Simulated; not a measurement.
# Tl2In2Ta4, r2SCAN: a self-consistent calculation at fixed positions

Program: an electronic-structure code (development build), plane waves with its own PAW datasets. The cell is a known structure type with other elements put in, then strained and with its atoms displaced. It was generated, and needn't be a real material.

## Input

Lengths are in Å, energies in eV and positions fractional. Keys for the starting density, mixing and convergence are left out.

```yaml
crystal:
  lattice:
    - [-3.625821, 3.847615, 3.183312]
    - [3.649666, -3.828402, 3.18879]
    - [3.761795, 3.964376, -3.160586]
  atoms:
    - { symbol: Tl, position: [0.244172, 0.243003, 0.989519] }
    - { symbol: Tl, position: [0.776815, 0.750558, 0.003321] }
    - { symbol: In, position: [0.749765, 0.232806, 0.510511] }
    - { symbol: In, position: [0.228791, 0.741083, 0.516191] }
    - { symbol: Ta, position: [0.72105, 0.179984, 0.873728] }
    - { symbol: Ta, position: [0.18254, 0.326401, 0.510284] }
    - { symbol: Ta, position: [0.3182, 0.809531, 0.155594] }
    - { symbol: Ta, position: [0.807055, 0.651688, 0.506787] }
kpoints:
  mp_grid: { grid: [4, 4, 4], shift: [0.5, 0.0, 0.0] }
magnetization:
  spin_polarized: false
scf:
  occupations: { method: gaussian, width: 0.1964 }
  lower_state_search: "off"
hamiltonian:
  pseudopotentials: { kind: paw }
  xc: r2scan
basis:
  ecutwfc: 500
```

## Result

- Free energy: -73903.7228 eV per cell, -9237.9653 eV per atom (its zero depends on the PAW datasets)
- Energy extrapolated to zero smearing: -73903.6656 eV per cell
- Valence electrons: 104
- k-points at the start of the run: 32
- Spin: not polarised

Electrons near each atom are the smooth valence density's integral over a sphere (radii in Å: Tl 1.40, In 1.40, Ta 1.40). The spheres may overlap, only waves up to 11 Å⁻¹ are summed, and the values aren't ionic charges.

| Atom | Electrons |
|---|---|
| Tl 1 | 11.37 |
| Tl 2 | 11.37 |
| In 3 | 12.32 |
| In 4 | 12.23 |
| Ta 5 | 11.01 |
| Ta 6 | 11.09 |
| Ta 7 | 10.99 |
| Ta 8 | 11.15 |

Long-wave Fourier components of the smooth valence density, as its integral over the cell times exp(-iG·r), in electrons:

| h k l | d, Å | Re | Im |
|---|---|---|---|
| 0 0 1 | 5.473 | -8.15 | 2.18 |
| 1 -1 0 | 5.281 | -8.65 | 1.25 |
| 1 0 0 | 4.951 | 5.08 | 0.95 |
| 0 1 -1 | 4.923 | 0.47 | 0.07 |
| 0 1 0 | 4.848 | -1.47 | -0.39 |
| 1 0 -1 | 4.813 | 2.56 | -1.37 |
| 1 -1 1 | 3.904 | 14.1 | 0.94 |
| 1 -1 -1 | 3.704 | 16.3 | -0.18 |
| 1 1 -1 | 3.186 | -3.15 | -0.55 |
| 1 0 1 | 3.083 | -15.8 | 2.71 |
| 0 1 -2 | 3.060 | -20.4 | -4.00 |
| 0 1 1 | 3.007 | 19.7 | -0.64 |
| 2 -1 0 | 3.004 | 15.2 | -1.26 |
| 1 -2 1 | 3.000 | 17.5 | -3.53 |

This state isn't known to be the ground state.
